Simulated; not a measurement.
# MnI2, a composed functional: a self-consistent calculation at fixed positions

Program: an electronic-structure code (development build), plane waves with its own PAW datasets. The cell matches entry 9009110 of the Crystallography Open Database, at 1.004 times its volume per atom.

## Input

Lengths are in Å, energies in eV and positions fractional. Keys for the starting density, mixing and convergence are left out.

```yaml
crystal:
  lattice:
    - [4.16522, 0.0, 0.0]
    - [-2.08261, 3.607191, 0.0]
    - [0.0, 0.0, 6.828558]
  atoms:
    - { symbol: Mn, position: [0.0, 0.0, 0.0] }
    - { symbol: I, position: [0.33333, 0.66667, 0.25] }
    - { symbol: I, position: [0.66667, 0.33333, 0.75] }
kpoints:
  mp_grid: { grid: [3, 3, 2], shift: [0, 0, 0] }
magnetization:
  spin_polarized: false
scf:
  occupations: { method: gaussian, width: 0.1658 }
hamiltonian:
  pseudopotentials: { kind: paw }
  xc:
    exchange: hjs_pbesol
    correlation: pbesol
    exx: { coeff: 0.248, omega: 0.172 }
basis:
  ecutwfc: 420
```

## Result

The hybrid ran on the mesh above. Its free energy and density were then corrected to a 5×5×3 mesh, by adding the change that a PBEsol run showed between the two meshes.

- Free energy: -18791.0390 eV per cell, -6263.6797 eV per atom (its zero depends on the PAW datasets)
- Valence electrons: 49
- k-points at the start of the run: 6
- Spin: not polarised

Electrons near each atom are the smooth valence density's integral over a sphere (radii in Å: Mn 1.40, I 1.40). The spheres may overlap, only waves up to 11 Å⁻¹ are summed, and the values aren't ionic charges.

| Atom | Electrons |
|---|---|
| Mn 1 | 13.82 |
| I 2 | 15.05 |
| I 3 | 15.05 |

Long-wave Fourier components of the smooth valence density, as its integral over the cell times exp(-iG·r), in electrons:

| h k l | d, Å | Re | Im |
|---|---|---|---|
| 0 0 1 | 6.829 | 13.7 | 0.00 |
| 0 1 0 | 3.607 | -0.27 | 0.00 |
| 1 0 0 | 3.607 | -0.27 | 0.00 |
| 1 -1 0 | 3.607 | -0.27 | 0.00 |
| 0 0 2 | 3.414 | -11.3 | 0.00 |
| 0 1 1 | 3.189 | 29.0 | 0.00 |
| 0 1 -1 | 3.189 | -7.74 | 0.00 |
| 1 0 1 | 3.189 | -7.74 | 0.00 |
| 1 0 -1 | 3.189 | 29.0 | 0.00 |
| 1 -1 1 | 3.189 | 29.0 | 0.00 |
| 1 -1 -1 | 3.189 | -7.74 | 0.00 |
| 0 1 2 | 2.480 | 17.4 | 0.00 |
| 0 1 -2 | 2.480 | 17.5 | 0.00 |
| 1 0 2 | 2.480 | 17.5 | 0.00 |

A later search on this cell and these settings reached a state 42 meV per atom lower, so the state above isn't the ground state.
